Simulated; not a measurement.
# La4Co4Al2C2, a composed functional: a self-consistent calculation at fixed positions

Program: an electronic-structure code (development build), plane waves with its own PAW datasets. The cell is strained, with displaced atoms. It was generated, and needn't be a real material.

## Input

Lengths are in Å, energies in eV and positions fractional. Keys for the starting density, mixing and convergence are left out.

```yaml
crystal:
  lattice:
    - [2.198889, 3.172836, 4.583277]
    - [4.313055, -6.231489, -0.037824]
    - [2.228847, 3.137108, -4.573028]
  atoms:
    - { symbol: La, position: [0.420228, 0.246736, 0.058139] }
    - { symbol: La, position: [0.936427, 0.757405, 0.562907] }
    - { symbol: La, position: [0.059295, 0.241958, 0.441447] }
    - { symbol: La, position: [0.563277, 0.750976, 0.923227] }
    - { symbol: Co, position: [0.664371, 0.355354, 0.652679] }
    - { symbol: Co, position: [0.145917, 0.846197, 0.143054] }
    - { symbol: Co, position: [0.835108, 0.129506, 0.839568] }
    - { symbol: Co, position: [0.346125, 0.644054, 0.355252] }
    - { symbol: Al, position: [0.511166, 0.006871, 0.496342] }
    - { symbol: Al, position: [0.008368, 0.503445, 0.016137] }
    - { symbol: C, position: [0.989568, 0.985917, 0.980169] }
    - { symbol: C, position: [0.499715, 0.491078, 0.503842] }
kpoints:
  mp_grid: { grid: [3, 3, 3], shift: [0.0, 0.0, 0.5] }
magnetization:
  spin_polarized: false
scf:
  occupations: { method: fermi_dirac, width: 0.0882 }
  lower_state_search: "off"
hamiltonian:
  pseudopotentials: { kind: paw }
  xc: { exchange: pbe, correlation: lyp }
basis:
  ecutwfc: 420
```

## Result

- Free energy: -47066.9674 eV per cell, -3922.2473 eV per atom (its zero depends on the PAW datasets)
- Energy extrapolated to zero smearing: -47066.8433 eV per cell
- Valence electrons: 126
- k-points at the start of the run: 14
- Spin: not polarised

Electrons near each atom are the smooth valence density's integral over a sphere (radii in Å: La 1.40, Co 1.39, Al 1.40, C 1.06). The spheres may overlap, only waves up to 11 Å⁻¹ are summed, and the values aren't ionic charges.

| Atom | Electrons |
|---|---|
| La 1 | 8.19 |
| La 2 | 8.22 |
| La 3 | 8.19 |
| La 4 | 8.22 |
| Co 5 | 16.98 |
| Co 6 | 16.93 |
| Co 7 | 17.03 |
| Co 8 | 16.88 |
| Al 9 | 2.21 |
| Al 10 | 2.18 |
| C 11 | 3.83 |
| C 12 | 3.77 |

Long-wave Fourier components of the smooth valence density, as its integral over the cell times exp(-iG·r), in electrons:

| h k l | d, Å | Re | Im |
|---|---|---|---|
| 0 1 0 | 7.110 | 1.47 | 1.60 |
| 0 0 1 | 5.678 | -0.84 | 2.78 |
| 1 0 0 | 5.673 | 1.01 | 1.33 |
| 1 -1 0 | 5.192 | -3.17 | 0.71 |
| 0 1 -1 | 5.154 | -1.97 | -0.52 |
| 1 0 -1 | 4.578 | 50.7 | -0.48 |
| 0 1 1 | 3.954 | 50.5 | 3.74 |
| 1 1 0 | 3.934 | 50.8 | 3.49 |
| 1 -1 -1 | 3.866 | 1.65 | -1.90 |
| 1 1 -1 | 3.832 | -1.94 | 1.47 |
| 1 -1 1 | 3.798 | -0.29 | -1.91 |
| 1 0 1 | 3.616 | -33.0 | -1.45 |
| 0 2 0 | 3.555 | -25.4 | -0.41 |
| 1 -2 0 | 3.478 | 0.90 | 1.61 |

This state isn't known to be the ground state.
